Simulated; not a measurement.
# YB2Ru3, a composed functional: a self-consistent calculation at fixed positions

Program: an electronic-structure code (development build), plane waves with its own PAW datasets. The cell matches entry 1510826 of the Crystallography Open Database, at 1.039 times its volume per atom.

## Input

Lengths are in Å, energies in eV and positions fractional. Keys for the starting density, mixing and convergence are left out.

```yaml
crystal:
  lattice:
    - [5.552142, 0.0, 0.0]
    - [-2.776071, 4.808301, 0.0]
    - [0.0, 0.0, 3.067303]
  atoms:
    - { symbol: "Y", position: [0.0, 0.0, 0.0] }
    - { symbol: B, position: [0.3333, 0.6667, 0.0] }
    - { symbol: B, position: [0.6666, 0.3333, 0.0] }
    - { symbol: Ru, position: [0.5, 0.0, 0.5] }
    - { symbol: Ru, position: [0.5, 0.5, 0.5] }
    - { symbol: Ru, position: [0.0, 0.5, 0.5] }
kpoints:
  mp_grid: { grid: [4, 4, 6], shift: [0.0, 0.0, 0.0] }
magnetization:
  spin_polarized: false
scf:
  occupations: { method: fermi_dirac }
  lower_state_search: "off"
hamiltonian:
  pseudopotentials: { kind: paw }
  xc: { exchange: rpbe, correlation: lda }
basis:
  ecutwfc: 420
```

## Result

- Free energy: -22028.1943 eV per cell, -3671.3657 eV per atom (its zero depends on the PAW datasets)
- Energy extrapolated to zero smearing: -22028.1247 eV per cell
- Valence electrons: 65
- k-points at the start of the run: 28
- Spin: not polarised

Electrons near each atom are the smooth valence density's integral over a sphere (radii in Å: Y 1.40, B 1.15, Ru 1.40). The spheres may overlap, only waves up to 11 Å⁻¹ are summed, and the values aren't ionic charges.

| Atom | Electrons |
|---|---|
| Y 1 | 8.93 |
| B 2 | 3.09 |
| B 3 | 3.09 |
| Ru 4 | 15.45 |
| Ru 5 | 15.45 |
| Ru 6 | 15.45 |

Long-wave Fourier components of the smooth valence density, as its integral over the cell times exp(-iG·r), in electrons:

| h k l | d, Å | Re | Im |
|---|---|---|---|
| 0 1 0 | 4.808 | -7.35 | 0.00 |
| 1 0 0 | 4.808 | -7.35 | 0.00 |
| 1 -1 0 | 4.808 | -7.35 | 0.00 |
| 0 0 1 | 3.067 | -21.4 | 0.00 |
| 1 1 0 | 2.776 | -1.94 | 0.00 |
| 1 -2 0 | 2.776 | -1.94 | 0.00 |
| 2 -1 0 | 2.776 | -1.94 | 0.00 |
| 0 1 1 | 2.586 | 11.6 | 0.00 |
| 0 1 -1 | 2.586 | 11.6 | 0.00 |
| 1 0 1 | 2.586 | 11.6 | 0.00 |
| 1 0 -1 | 2.586 | 11.6 | 0.00 |
| 1 -1 1 | 2.586 | 11.6 | 0.00 |
| 1 -1 -1 | 2.586 | 11.6 | 0.00 |
| 0 2 0 | 2.404 | 25.7 | 0.00 |

This state isn't known to be the ground state.
